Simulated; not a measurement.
# W2Rh6, r2SCAN +U: a self-consistent calculation at fixed positions

Program: an electronic-structure code (development build), plane waves with its own PAW datasets. The cell is strained, with displaced atoms. It was generated, and needn't be a real material.

## Input

Lengths are in Å, energies in eV and positions fractional. Keys for the starting density, mixing and convergence are left out.

```yaml
crystal:
  lattice:
    - [5.514227, -0.017885, -0.005533]
    - [-2.772602, 4.758056, 0.065944]
    - [-0.004414, 0.058195, 4.138356]
  atoms:
    - { symbol: W, position: [0.334317, 0.676755, 0.254613] }
    - { symbol: W, position: [0.659415, 0.313215, 0.75143] }
    - { symbol: Rh, position: [0.835975, 0.682432, 0.230765] }
    - { symbol: Rh, position: [0.170585, 0.838153, 0.747897] }
    - { symbol: Rh, position: [0.325144, 0.152878, 0.242722] }
    - { symbol: Rh, position: [0.174746, 0.348063, 0.741839] }
    - { symbol: Rh, position: [0.820318, 0.152377, 0.25322] }
    - { symbol: Rh, position: [0.663283, 0.807395, 0.748919] }
kpoints:
  mp_grid: { grid: [4, 4, 4], shift: [0.5, 0.5, 0.0] }
magnetization:
  spin_polarized: false
scf:
  occupations: { method: gaussian, width: 0.2291 }
  lower_state_search: "off"
hamiltonian:
  pseudopotentials: { kind: paw }
  xc: r2scan
  hubbard:
    projectors: all-electron-ortho-atomic
    sites: [{ species: Rh, l: d, u_eff: 1.08 }]
basis:
  ecutwfc: 500
```

## Result

- Free energy: -59282.8681 eV per cell, -7410.3585 eV per atom (its zero depends on the PAW datasets)
- Energy extrapolated to zero smearing: -59282.8008 eV per cell
- Valence electrons: 130
- k-points at the start of the run: 32
- Spin: not polarised

Electrons near each atom are the smooth valence density's integral over a sphere (radii in Å: W 1.40, Rh 1.40). The spheres may overlap, only waves up to 11 Å⁻¹ are summed, and the values aren't ionic charges.

| Atom | Electrons |
|---|---|
| W 1 | 12.66 |
| W 2 | 12.56 |
| Rh 3 | 16.77 |
| Rh 4 | 16.81 |
| Rh 5 | 16.77 |
| Rh 6 | 16.73 |
| Rh 7 | 16.74 |
| Rh 8 | 16.82 |

Eigenvalues of the Hubbard occupation matrices (for one spin):

- Rh 3 4d: 0.78 0.79 0.83 0.86 0.87
- Rh 4 4d: 0.79 0.81 0.83 0.85 0.85
- Rh 5 4d: 0.79 0.80 0.83 0.85 0.86
- Rh 6 4d: 0.81 0.81 0.82 0.84 0.85
- Rh 7 4d: 0.80 0.81 0.83 0.85 0.85
- Rh 8 4d: 0.79 0.81 0.83 0.85 0.85

Long-wave Fourier components of the smooth valence density, as the integral over the cell of the density times exp(-iG·r), in electrons:

| h k l | d, Å | Re | Im |
|---|---|---|---|
| 1 -1 0 | 4.782 | 4.01 | -0.28 |
| 1 0 0 | 4.755 | 1.57 | -0.82 |
| 0 1 0 | 4.748 | 5.73 | 3.13 |
| 0 0 1 | 4.137 | 0.79 | 0.09 |
| 0 1 1 | 3.162 | -5.13 | -3.47 |
| 1 -1 -1 | 3.153 | 6.46 | -2.81 |
| 1 0 1 | 3.140 | 6.92 | 0.32 |
| 1 -1 1 | 3.105 | -4.56 | -2.06 |
| 1 0 -1 | 3.103 | -6.62 | 2.31 |
| 0 1 -1 | 3.078 | 4.97 | 5.36 |
| 2 -1 0 | 2.757 | -6.65 | 1.17 |
| 1 -2 0 | 2.753 | -7.14 | -7.27 |
| 1 1 0 | 2.737 | -6.55 | 1.18 |
| 2 -2 0 | 2.391 | -27.4 | 0.35 |

This state isn't known to be the ground state.
